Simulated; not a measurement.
# Ag2S6Ta2, HSE06: a self-consistent calculation at fixed positions

Program: an electronic-structure code (development build), plane waves with its own PAW datasets. The cell is strained, with displaced atoms. It was generated, and needn't be a real material.

## Input

Lengths are in Å, energies in eV and positions fractional. Keys for the starting density, mixing and convergence are left out.

```yaml
crystal:
  lattice:
    - [3.342825, -0.02234, -0.03877]
    - [1.717941, -7.592955, -0.056582]
    - [0.088998, -0.040997, -7.838936]
  atoms:
    - { symbol: Ag, position: [0.005207, 0.994096, 0.751773] }
    - { symbol: Ag, position: [0.006381, 0.002959, 0.249774] }
    - { symbol: S, position: [0.897867, 0.213502, 0.021261] }
    - { symbol: S, position: [0.11309, 0.775798, 0.520933] }
    - { symbol: S, position: [0.695488, 0.653075, 0.841456] }
    - { symbol: S, position: [0.327157, 0.352658, 0.33456] }
    - { symbol: Ta, position: [0.283425, 0.473364, 0.026238] }
    - { symbol: Ta, position: [0.717035, 0.524909, 0.512609] }
    - { symbol: S, position: [0.675353, 0.670371, 0.189776] }
    - { symbol: S, position: [0.362593, 0.328111, 0.674526] }
kpoints:
  mp_grid: { grid: [4, 2, 1], shift: [0, 0, 0] }
magnetization:
  spin_polarized: false
scf:
  occupations: { method: fermi_dirac }
hamiltonian:
  pseudopotentials: { kind: paw }
  xc: hse06
basis:
  ecutwfc: 420
```

## Result

The hybrid ran on the mesh above. Its free energy and density were then corrected to a 6×3×3 mesh, by adding the change that a PBE run showed between the two meshes.

- Free energy: -40474.9512 eV per cell, -4047.4951 eV per atom (its zero depends on the PAW datasets)
- Valence electrons: 100
- k-points at the start of the run: 6
- Spin: not polarised

Electrons near each atom are the smooth valence density's integral over a sphere (radii in Å: Ag 1.40, S 1.32, Ta 1.40). The spheres may overlap, only waves up to 11 Å⁻¹ are summed, and the values aren't ionic charges.

| Atom | Electrons |
|---|---|
| Ag 1 | 17.91 |
| Ag 2 | 17.96 |
| S 3 | 5.43 |
| S 4 | 5.44 |
| S 5 | 5.34 |
| S 6 | 5.44 |
| Ta 7 | 10.96 |
| Ta 8 | 11.04 |
| S 9 | 5.36 |
| S 10 | 5.35 |

Long-wave Fourier components of the smooth valence density, as its integral over the cell times exp(-iG·r), in electrons:

| h k l | d, Å | Re | Im |
|---|---|---|---|
| 0 0 1 | 7.837 | -0.17 | -1.31 |
| 0 1 0 | 7.581 | 3.63 | 0.36 |
| 0 1 1 | 5.476 | -0.70 | -3.88 |
| 0 1 -1 | 5.422 | 2.29 | -6.04 |
| 0 0 2 | 3.918 | -14.6 | -4.59 |
| 0 2 0 | 3.791 | 31.5 | 0.28 |
| 0 1 2 | 3.495 | -37.9 | 1.92 |
| 0 1 -2 | 3.467 | -36.2 | -2.82 |
| 0 2 1 | 3.426 | -0.81 | -3.91 |
| 0 2 -1 | 3.399 | 1.26 | -2.30 |
| 1 1 0 | 3.272 | 26.3 | -0.14 |
| 1 0 0 | 3.255 | 22.8 | -0.58 |
| 1 1 1 | 3.046 | -0.31 | 5.38 |
| 1 0 1 | 3.028 | -0.56 | -4.95 |

This state isn't known to be the ground state.
